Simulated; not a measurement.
# Tb2Ru6B4, PBE: a self-consistent calculation at fixed positions

Program: an electronic-structure code (development build), plane waves with its own PAW datasets. The cell matches entry 1510821 of the Crystallography Open Database, at 0.992 times its volume per atom.

## Input

Lengths are in Å, energies in eV and positions fractional. Keys for the starting density, mixing and convergence are left out.

```yaml
crystal:
  lattice:
    - [2.74047979, 4.74665064, 0.0]
    - [8.22143937, -4.74665064, 0.0]
    - [0.0, 0.0, 3.00230907]
  atoms:
    - { symbol: Tb, position: [0.0, 0.0, 0.0], spin: 6.0 }
    - { symbol: Tb, position: [0.5, 0.5, 0.0], spin: 6.0 }
    - { symbol: Ru, position: [0.25, 0.25, 0.5], spin: 2.0 }
    - { symbol: Ru, position: [0.75, 0.75, 0.5], spin: 2.0 }
    - { symbol: Ru, position: [0.0, 0.5, 0.5], spin: 2.0 }
    - { symbol: Ru, position: [0.5, 0.0, 0.5], spin: 2.0 }
    - { symbol: Ru, position: [0.25, 0.75, 0.5], spin: 2.0 }
    - { symbol: Ru, position: [0.75, 0.25, 0.5], spin: 2.0 }
    - { symbol: B, position: [0.0, 0.3333, 0.0] }
    - { symbol: B, position: [0.5, 0.8333, 0.0] }
    - { symbol: B, position: [0.49995, 0.16665, 0.0] }
    - { symbol: B, position: [0.99995, 0.66665, 0.0] }
kpoints:
  mp_grid: { grid: [4, 2, 6], shift: [0.0, 0.0, 0.0] }
magnetization:
  spin_polarized: true
scf:
  occupations: { method: methfessel_paxton, width: 0.0454 }
hamiltonian:
  pseudopotentials: { kind: paw }
  xc: pbe
basis:
  ecutwfc: 420
```

## Result

- Free energy: -55788.7893 eV per cell, -4649.0658 eV per atom (its zero depends on the PAW datasets)
- Energy extrapolated to zero smearing: -55788.7894 eV per cell
- Valence electrons: 146
- k-points at the start of the run: 24
- Spin: collinear
- Total spin moment of the cell: about 12.1 μB

Electrons near each atom are the smooth valence density's integral over a sphere (radii in Å: Tb 1.40, Ru 1.40, B 1.15). The spheres may overlap, only waves up to 11 Å⁻¹ are summed, and the values aren't ionic charges. The spin moments are the program's own, from other spheres that don't overlap.

| Atom | Electrons | Spin moment, μB |
|---|---|---|
| Tb 1 | 16.86 | 5.94 |
| Tb 2 | 16.86 | 5.94 |
| Ru 3 | 15.55 | 0.02 |
| Ru 4 | 15.55 | 0.02 |
| Ru 5 | 15.55 | 0.01 |
| Ru 6 | 15.55 | 0.01 |
| Ru 7 | 15.55 | 0.02 |
| Ru 8 | 15.55 | 0.02 |
| B 9 | 3.20 | -0.01 |
| B 10 | 3.20 | -0.01 |
| B 11 | 3.20 | -0.01 |
| B 12 | 3.20 | -0.01 |

Long-wave Fourier components of the smooth valence density, as its integral over the cell times exp(-iG·r), in electrons:

| h k l | d, Å | Re | Im |
|---|---|---|---|
| 1 -1 0 | 4.747 | -0.07 | 0.00 |
| 0 2 0 | 4.747 | -0.08 | 0.00 |
| 1 1 0 | 4.747 | -0.08 | 0.00 |
| 0 0 1 | 3.002 | -29.3 | 0.00 |
| 1 -3 0 | 2.740 | 8.06 | 0.00 |
| 2 0 0 | 2.740 | 8.05 | 0.00 |
| 1 3 0 | 2.740 | 8.06 | 0.00 |
| 1 -1 1 | 2.537 | 34.0 | 0.00 |
| 1 -1 -1 | 2.537 | 34.0 | 0.00 |
| 0 2 1 | 2.537 | 34.0 | 0.00 |
| 0 2 -1 | 2.537 | 34.0 | 0.00 |
| 1 1 1 | 2.537 | 34.0 | 0.00 |
| 1 1 -1 | 2.537 | 34.0 | 0.00 |
| 2 -2 0 | 2.373 | 61.2 | 0.00 |

This state isn't known to be the ground state. An open f shell has many self-consistent states, and a run often ends in a higher one.
